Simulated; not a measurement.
# Si3Dy2Au4, PBE: a self-consistent calculation at fixed positions

Program: an electronic-structure code (development build), plane waves with its own PAW datasets. The cell is a crystal's, with a point defect. It was generated, and needn't be a real material.

## Input

Lengths are in Å, energies in eV and positions fractional. Keys for the starting density, mixing and convergence are left out.

```yaml
crystal:
  lattice:
    - [-2.037839, 6.391206, 4.985927]
    - [4.28264, 0.116696, -0.059479]
    - [2.271232, 2.086247, -4.833889]
  atoms:
    - { symbol: Si, position: [0.200095, 0.372747, 0.421004] }
    - { symbol: Si, position: [0.689245, 0.44271, 0.907651] }
    - { symbol: Si, position: [0.808313, 0.622522, 0.584132] }
    - { symbol: Dy, position: [0.030868, 0.008057, 0.001913] }
    - { symbol: Dy, position: [0.492938, 0.995062, 0.476786] }
    - { symbol: Au, position: [0.371476, 0.199567, 0.879055] }
    - { symbol: Au, position: [0.885853, 0.277467, 0.350971] }
    - { symbol: Au, position: [0.126945, 0.776885, 0.600473] }
    - { symbol: Au, position: [0.626687, 0.725438, 0.165025] }
kpoints:
  mp_grid: { grid: [3, 5, 4], shift: [0.0, 0.0, 0.0] }
magnetization:
  spin_polarized: false
scf:
  occupations: { method: fermi_dirac }
  lower_state_search: "off"
hamiltonian:
  pseudopotentials: { kind: paw }
  xc: pbe
basis:
  ecutwfc: 420
```

## Result

- Free energy: -75712.0642 eV per cell, -8412.4516 eV per atom (its zero depends on the PAW datasets)
- Energy extrapolated to zero smearing: -75711.2712 eV per cell
- Valence electrons: 128
- k-points at the start of the run: 31
- Spin: not polarised

Electrons near each atom are the smooth valence density's integral over a sphere (radii in Å: Si 1.40, Dy 1.40, Au 1.40). The spheres may overlap, only waves up to 11 Å⁻¹ are summed, and the values aren't ionic charges.

| Atom | Electrons |
|---|---|
| Si 1 | 3.66 |
| Si 2 | 3.70 |
| Si 3 | 3.82 |
| Dy 4 | 17.87 |
| Dy 5 | 17.88 |
| Au 6 | 17.95 |
| Au 7 | 18.09 |
| Au 8 | 18.07 |
| Au 9 | 18.05 |

Long-wave Fourier components of the smooth valence density, as its integral over the cell times exp(-iG·r), in electrons:

| h k l | d, Å | Re | Im |
|---|---|---|---|
| 1 0 0 | 7.865 | 1.69 | -2.53 |
| 0 0 1 | 5.039 | -4.73 | -7.23 |
| 1 0 -1 | 4.838 | -27.7 | -0.72 |
| 1 -1 -1 | 3.956 | 19.6 | -5.02 |
| 2 0 0 | 3.932 | 24.8 | -5.57 |
| 0 1 0 | 3.869 | 27.2 | -0.36 |
| 0 1 1 | 3.835 | 3.49 | -2.38 |
| 1 0 1 | 3.824 | 27.2 | 0.29 |
| 1 -1 0 | 3.638 | 0.27 | -10.4 |
| 2 0 -1 | 3.572 | 1.41 | 3.01 |
| 1 1 0 | 3.326 | -3.92 | -13.7 |
| 2 -1 -1 | 3.294 | 0.69 | -3.06 |
| 1 1 1 | 3.095 | -18.7 | -1.82 |
| 2 -1 0 | 2.928 | -18.1 | -0.14 |

This state isn't known to be the ground state.
